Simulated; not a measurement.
# Ge2Rb2S2, PBE0: a self-consistent calculation at fixed positions

Program: an electronic-structure code (development build), plane waves with its own PAW datasets. The cell is a known structure type with other elements put in, then strained and with its atoms displaced. It was generated, and needn't be a real material.

## Input

Lengths are in Å, energies in eV and positions fractional. Keys for the starting density, mixing and convergence are left out.

```yaml
crystal:
  lattice:
    - [4.138617, -0.042139, -0.008406]
    - [-0.042139, 4.140361, 0.034371]
    - [-0.018488, 0.075598, 8.667536]
  atoms:
    - { symbol: Ge, position: [0.011813, 0.983934, 0.970079] }
    - { symbol: Ge, position: [0.472866, 0.468206, 0.010597] }
    - { symbol: Rb, position: [0.987038, 0.477285, 0.277619] }
    - { symbol: Rb, position: [0.47989, 0.052853, 0.713214] }
    - { symbol: S, position: [0.99957, 0.499486, 0.601824] }
    - { symbol: S, position: [0.561196, 0.982236, 0.389251] }
kpoints:
  mp_grid: { grid: [3, 3, 1], shift: [0, 0, 0] }
magnetization:
  spin_polarized: false
scf:
  occupations: { method: fermi_dirac }
hamiltonian:
  pseudopotentials: { kind: paw }
  xc: pbe0
basis:
  ecutwfc: 420
```

## Result

The hybrid ran on the mesh above. Its free energy and density were then corrected to a 4×4×2 mesh, by adding the change that a PBE run showed between the two meshes.

- Free energy: -16932.2775 eV per cell, -2822.0462 eV per atom (its zero depends on the PAW datasets)
- Valence electrons: 58
- k-points at the start of the run: 5
- Spin: not polarised

Electrons near each atom are the smooth valence density's integral over a sphere (radii in Å: Ge 1.40, Rb 1.40, S 1.32). The spheres may overlap, only waves up to 11 Å⁻¹ are summed, and the values aren't ionic charges.

| Atom | Electrons |
|---|---|
| Ge 1 | 12.55 |
| Ge 2 | 12.55 |
| Rb 3 | 7.60 |
| Rb 4 | 7.62 |
| S 5 | 5.09 |
| S 6 | 5.09 |

Long-wave Fourier components of the smooth valence density, as its integral over the cell times exp(-iG·r), in electrons:

| h k l | d, Å | Re | Im |
|---|---|---|---|
| 0 0 1 | 8.667 | 14.2 | 1.25 |
| 0 0 2 | 4.333 | 12.9 | 2.15 |
| 0 1 0 | 4.139 | -0.12 | -3.36 |
| 1 0 0 | 4.138 | 0.45 | -1.48 |
| 0 1 1 | 3.760 | 0.76 | 7.45 |
| 1 0 -1 | 3.740 | -2.02 | -0.24 |
| 1 0 1 | 3.728 | 1.88 | -6.76 |
| 0 1 -1 | 3.711 | -0.96 | -9.03 |
| 0 1 2 | 3.019 | -1.69 | 7.55 |
| 1 0 -2 | 2.998 | 0.86 | -5.20 |
| 1 0 2 | 2.987 | -1.64 | 1.12 |
| 0 1 -2 | 2.968 | 0.90 | -5.83 |
| 1 -1 0 | 2.957 | 6.16 | -2.27 |
| 1 1 0 | 2.897 | 5.31 | 4.21 |

This state isn't known to be the ground state.
